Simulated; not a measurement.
# O12Ni4In4, PBE +U: a self-consistent calculation at fixed positions

Program: an electronic-structure code (development build), plane waves with its own PAW datasets. The cell is a known structure type with other elements put in, at an estimated volume. It was generated, and needn't be a real material.

## Input

Lengths are in Å, energies in eV and positions fractional. Keys for the starting density, mixing and convergence are left out.

```yaml
crystal:
  lattice:
    - [1.61100804, 2.79034263, 0.0]
    - [-1.61100804, 2.79034263, 0.0]
    - [0.0, 0.0, 23.43796916]
  atoms:
    - { symbol: O, position: [0.3333, 0.3334, 0.04305] }
    - { symbol: O, position: [0.3333, 0.3334, 0.54305] }
    - { symbol: O, position: [0.6666, 0.6667, 0.29305] }
    - { symbol: O, position: [0.6666, 0.6667, 0.79305] }
    - { symbol: O, position: [0.3333, 0.3334, 0.20695] }
    - { symbol: O, position: [0.3333, 0.3334, 0.70695] }
    - { symbol: O, position: [0.6667, 0.6667, 0.45695] }
    - { symbol: O, position: [0.6667, 0.6667, 0.95695] }
    - { symbol: O, position: [0.0, 0.0, 0.125] }
    - { symbol: O, position: [0.0, 0.0, 0.625] }
    - { symbol: O, position: [0.0, 0.0, 0.375] }
    - { symbol: O, position: [0.0, 0.0, 0.875] }
    - { symbol: Ni, position: [0.3333, 0.3334, 0.125], spin: 1.4 }
    - { symbol: Ni, position: [0.3333, 0.3334, 0.625], spin: 1.4 }
    - { symbol: Ni, position: [0.6666, 0.6667, 0.375], spin: 1.4 }
    - { symbol: Ni, position: [0.6666, 0.6667, 0.875], spin: 1.4 }
    - { symbol: In, position: [0.0, 0.0, 0.0] }
    - { symbol: In, position: [0.0, 0.0, 0.5] }
    - { symbol: In, position: [0.0, 0.0, 0.25] }
    - { symbol: In, position: [0.0, 0.0, 0.75] }
  symmetry: { detect: false, time_reversal: true }
kpoints:
  mp_grid: { grid: [6, 6, 1], shift: [0.0, 0.0, 0.5] }
magnetization:
  spin_polarized: true
scf:
  occupations: { method: gaussian, width: 0.0475 }
hamiltonian:
  pseudopotentials: { kind: paw }
  xc: pbe
  hubbard:
    projectors: all-electron-ortho-atomic
    sites: [{ species: Ni, l: d, u_eff: 6.49 }]
basis:
  ecutwfc: 420
```

## Result

- Free energy: -52538.9430 eV per cell, -2626.9472 eV per atom (its zero depends on the PAW datasets)
- Energy extrapolated to zero smearing: -52538.9404 eV per cell
- Valence electrons: 196
- k-points at the start of the run: 20
- Spin: collinear
- Total spin moment of the cell: about 4.7 μB

Electrons near each atom are the smooth valence density's integral over a sphere (radii in Å: O 0.95, Ni 1.38, In 1.40). The spheres may overlap, only waves up to 11 Å⁻¹ are summed, and the values aren't ionic charges. The spin moments are the program's own, from other spheres that don't overlap.

| Atom | Electrons | Spin moment, μB |
|---|---|---|
| O 1 | 5.76 | -0.09 |
| O 2 | 5.76 | -0.09 |
| O 3 | 5.76 | -0.09 |
| O 4 | 5.76 | -0.09 |
| O 5 | 5.76 | -0.09 |
| O 6 | 5.76 | -0.09 |
| O 7 | 5.76 | -0.09 |
| O 8 | 5.76 | -0.09 |
| O 9 | 5.75 | -0.09 |
| O 10 | 5.75 | -0.10 |
| O 11 | 5.75 | -0.09 |
| O 12 | 5.75 | -0.09 |
| Ni 13 | 18.56 | 1.34 |
| Ni 14 | 18.56 | 1.34 |
| Ni 15 | 18.56 | 1.34 |
| Ni 16 | 18.56 | 1.34 |
| In 17 | 11.87 | 0.00 |
| In 18 | 11.87 | 0.00 |
| In 19 | 11.87 | 0.00 |
| In 20 | 11.87 | 0.00 |

Long-wave Fourier components of the smooth valence density, as its integral over the cell times exp(-iG·r), in electrons:

| h k l | d, Å | Re | Im |
|---|---|---|---|
| 0 0 4 | 5.859 | -23.3 | 0.00 |
| 0 0 8 | 2.930 | 80.1 | 0.00 |
| 0 1 0 | 2.790 | 2.62 | 0.02 |
| 1 0 0 | 2.790 | 2.65 | -0.01 |
| 1 1 0 | 2.790 | 2.56 | 0.01 |
| 0 1 1 | 2.771 | -0.02 | 0.03 |
| 0 1 -1 | 2.771 | -0.03 | -0.02 |
| 1 1 1 | 2.771 | 0.04 | -0.02 |
| 1 1 -1 | 2.771 | 0.02 | 0.04 |
| 0 1 2 | 2.715 | -59.2 | 0.06 |
| 0 1 -2 | 2.715 | 59.2 | -0.06 |
| 1 0 2 | 2.715 | -59.2 | -0.01 |
| 1 0 -2 | 2.715 | 59.2 | 0.02 |
| 1 1 2 | 2.715 | 59.2 | -0.04 |

This state isn't known to be the ground state.
